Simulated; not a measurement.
# MnF6Pb2, PBE: a self-consistent calculation at fixed positions

Program: an electronic-structure code (development build), plane waves with its own PAW datasets. The cell is a known structure type with other elements put in, then strained and with its atoms displaced. It was generated, and needn't be a real material.

## Input

Lengths are in Å, energies in eV and positions fractional. Keys for the starting density, mixing and convergence are left out.

```yaml
crystal:
  lattice:
    - [2.887093, 5.014692, -0.002403]
    - [-2.889431, 5.016041, 0.009809]
    - [-0.009516, 0.003332, 4.498268]
  atoms:
    - { symbol: Mn, position: [0.007531, 0.029156, 0.027653] }
    - { symbol: F, position: [0.36665, 0.833655, 0.198888] }
    - { symbol: F, position: [0.826642, 0.336591, 0.209946] }
    - { symbol: F, position: [0.795752, 0.864184, 0.251655] }
    - { symbol: F, position: [0.190222, 0.163482, 0.788994] }
    - { symbol: F, position: [0.171636, 0.681368, 0.818414] }
    - { symbol: F, position: [0.63596, 0.166982, 0.79455] }
    - { symbol: Pb, position: [0.292049, 0.352453, 0.297215] }
    - { symbol: Pb, position: [0.718195, 0.618877, 0.633284] }
kpoints:
  mp_grid: { grid: [4, 4, 4], shift: [0.0, 0.0, 0.0] }
magnetization:
  spin_polarized: false
scf:
  occupations: { method: fermi_dirac }
  lower_state_search: "off"
hamiltonian:
  pseudopotentials: { kind: paw }
  xc: pbe
basis:
  ecutwfc: 420
```

## Result

- Free energy: -32561.9511 eV per cell, -3617.9946 eV per atom (its zero depends on the PAW datasets)
- Energy extrapolated to zero smearing: -32561.8099 eV per cell
- Valence electrons: 85
- k-points at the start of the run: 36
- Spin: not polarised

Electrons near each atom are the smooth valence density's integral over a sphere (radii in Å: Mn 1.40, F 0.96, Pb 1.40). The spheres may overlap, only waves up to 11 Å⁻¹ are summed, and the values aren't ionic charges.

| Atom | Electrons |
|---|---|
| Mn 1 | 15.31 |
| F 2 | 6.68 |
| F 3 | 6.77 |
| F 4 | 6.66 |
| F 5 | 6.69 |
| F 6 | 6.67 |
| F 7 | 6.64 |
| Pb 8 | 11.68 |
| Pb 9 | 11.72 |

Long-wave Fourier components of the smooth valence density, as its integral over the cell times exp(-iG·r), in electrons:

| h k l | d, Å | Re | Im |
|---|---|---|---|
| 1 1 0 | 5.015 | 4.36 | -3.63 |
| 0 1 0 | 5.007 | 6.49 | -3.87 |
| 1 0 0 | 5.005 | 9.54 | -0.16 |
| 0 0 1 | 4.498 | 12.0 | -4.65 |
| 0 1 1 | 3.353 | 15.1 | -5.73 |
| 1 1 1 | 3.351 | 18.1 | -0.43 |
| 1 0 -1 | 3.350 | 14.0 | -5.18 |
| 1 1 -1 | 3.346 | 16.4 | -0.35 |
| 1 0 1 | 3.341 | 10.8 | -6.66 |
| 0 1 -1 | 3.339 | 18.2 | -1.99 |
| 1 2 0 | 2.894 | 12.6 | 0.43 |
| 2 1 0 | 2.893 | 13.4 | -2.79 |
| 1 -1 0 | 2.888 | 11.4 | 0.61 |
| 2 2 0 | 2.508 | -10.9 | -3.80 |

This state isn't known to be the ground state.
